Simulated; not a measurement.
# O12Ni2Sr4Mo2, PBE +U: a self-consistent calculation at fixed positions

Program: an electronic-structure code (development build), plane waves with its own PAW datasets. The cell matches entry 1541624 of the Crystallography Open Database, at 1.038 times its volume per atom.

## Input

Lengths are in Å, energies in eV and positions fractional. Keys for the starting density, mixing and convergence are left out.

```yaml
crystal:
  lattice:
    - [0.0, 7.97666506, 7.97666506]
    - [3.98833253, 0.0, 3.98833253]
    - [3.98833253, 3.98833253, 0.0]
  atoms:
    - { symbol: O, position: [0.375, 0.25, 0.25] }
    - { symbol: O, position: [0.875, 0.25, 0.25] }
    - { symbol: O, position: [0.125, 0.75, 0.25] }
    - { symbol: O, position: [0.625, 0.75, 0.25] }
    - { symbol: O, position: [0.125, 0.75, 0.75] }
    - { symbol: O, position: [0.625, 0.75, 0.75] }
    - { symbol: O, position: [0.375, 0.25, 0.75] }
    - { symbol: O, position: [0.875, 0.25, 0.75] }
    - { symbol: O, position: [0.125, 0.25, 0.75] }
    - { symbol: O, position: [0.625, 0.25, 0.75] }
    - { symbol: O, position: [0.375, 0.75, 0.25] }
    - { symbol: O, position: [0.875, 0.75, 0.25] }
    - { symbol: Ni, position: [0.25, 0.5, 0.5] }
    - { symbol: Ni, position: [0.75, 0.5, 0.5] }
    - { symbol: Sr, position: [0.125, 0.25, 0.25] }
    - { symbol: Sr, position: [0.625, 0.25, 0.25] }
    - { symbol: Sr, position: [0.375, 0.75, 0.75] }
    - { symbol: Sr, position: [0.875, 0.75, 0.75] }
    - { symbol: Mo, position: [0.0, 0.0, 0.0] }
    - { symbol: Mo, position: [0.5, 0.0, 0.0] }
kpoints:
  mp_grid: { grid: [2, 4, 4], shift: [0.5, 0.0, 0.0] }
magnetization:
  spin_polarized: true
scf:
  occupations: { method: methfessel_paxton, width: 0.0342 }
hamiltonian:
  pseudopotentials: { kind: paw }
  xc: pbe
  hubbard:
    projectors: all-electron-ortho-atomic
    sites: [{ species: Ni, l: d, u_eff: 1.65 }]
basis:
  ecutwfc: 420
```

## Result

- Free energy: -42590.4479 eV per cell, -2129.5224 eV per atom (its zero depends on the PAW datasets)
- Energy extrapolated to zero smearing: -42590.4479 eV per cell
- Valence electrons: 176
- k-points at the start of the run: 16 (the crystal's symmetry wasn't imposed)
- Spin: collinear
- Total spin moment of the cell: about 0.0 μB

Electrons near each atom are the smooth valence density's integral over a sphere (radii in Å: O 0.95, Ni 1.38, Sr 1.40, Mo 1.40). The spheres may overlap, only waves up to 11 Å⁻¹ are summed, and the values aren't ionic charges. The spin moments are the program's own, from other spheres that don't overlap.

| Atom | Electrons | Spin moment, μB |
|---|---|---|
| O 1 | 5.68 | -0.04 |
| O 2 | 5.68 | 0.04 |
| O 3 | 5.68 | -0.04 |
| O 4 | 5.68 | 0.04 |
| O 5 | 5.68 | -0.04 |
| O 6 | 5.68 | 0.04 |
| O 7 | 5.68 | -0.04 |
| O 8 | 5.68 | 0.04 |
| O 9 | 5.68 | -0.04 |
| O 10 | 5.68 | 0.04 |
| O 11 | 5.68 | -0.04 |
| O 12 | 5.68 | 0.04 |
| Ni 13 | 18.04 | -1.56 |
| Ni 14 | 18.04 | 1.56 |
| Sr 15 | 8.01 | 0.00 |
| Sr 16 | 8.01 | 0.00 |
| Sr 17 | 8.01 | 0.00 |
| Sr 18 | 8.01 | 0.00 |
| Mo 19 | 13.12 | 0.00 |
| Mo 20 | 13.12 | 0.00 |

Long-wave Fourier components of the smooth valence density, as its integral over the cell times exp(-iG·r), in electrons:

| h k l | d, Å | Re | Im |
|---|---|---|---|
| 0 0 1 | 4.605 | -10.6 | 0.00 |
| 0 1 0 | 4.605 | -10.6 | 0.00 |
| 2 0 0 | 4.605 | -10.6 | 0.00 |
| 2 1 1 | 4.605 | -10.6 | 0.00 |
| 0 1 1 | 3.988 | 45.0 | 0.00 |
| 2 0 1 | 3.988 | 45.0 | 0.00 |
| 2 1 0 | 3.988 | 45.0 | 0.00 |
| 2 2 1 | 2.820 | 39.9 | 0.00 |
| 4 1 1 | 2.820 | 39.9 | 0.00 |
| 0 1 -1 | 2.820 | 39.9 | 0.00 |
| 2 0 -1 | 2.820 | 39.9 | 0.00 |
| 2 1 2 | 2.820 | 39.9 | 0.00 |
| 2 -1 0 | 2.820 | 39.9 | 0.00 |
| 0 1 2 | 2.405 | -12.4 | 0.00 |

This state isn't known to be the ground state.
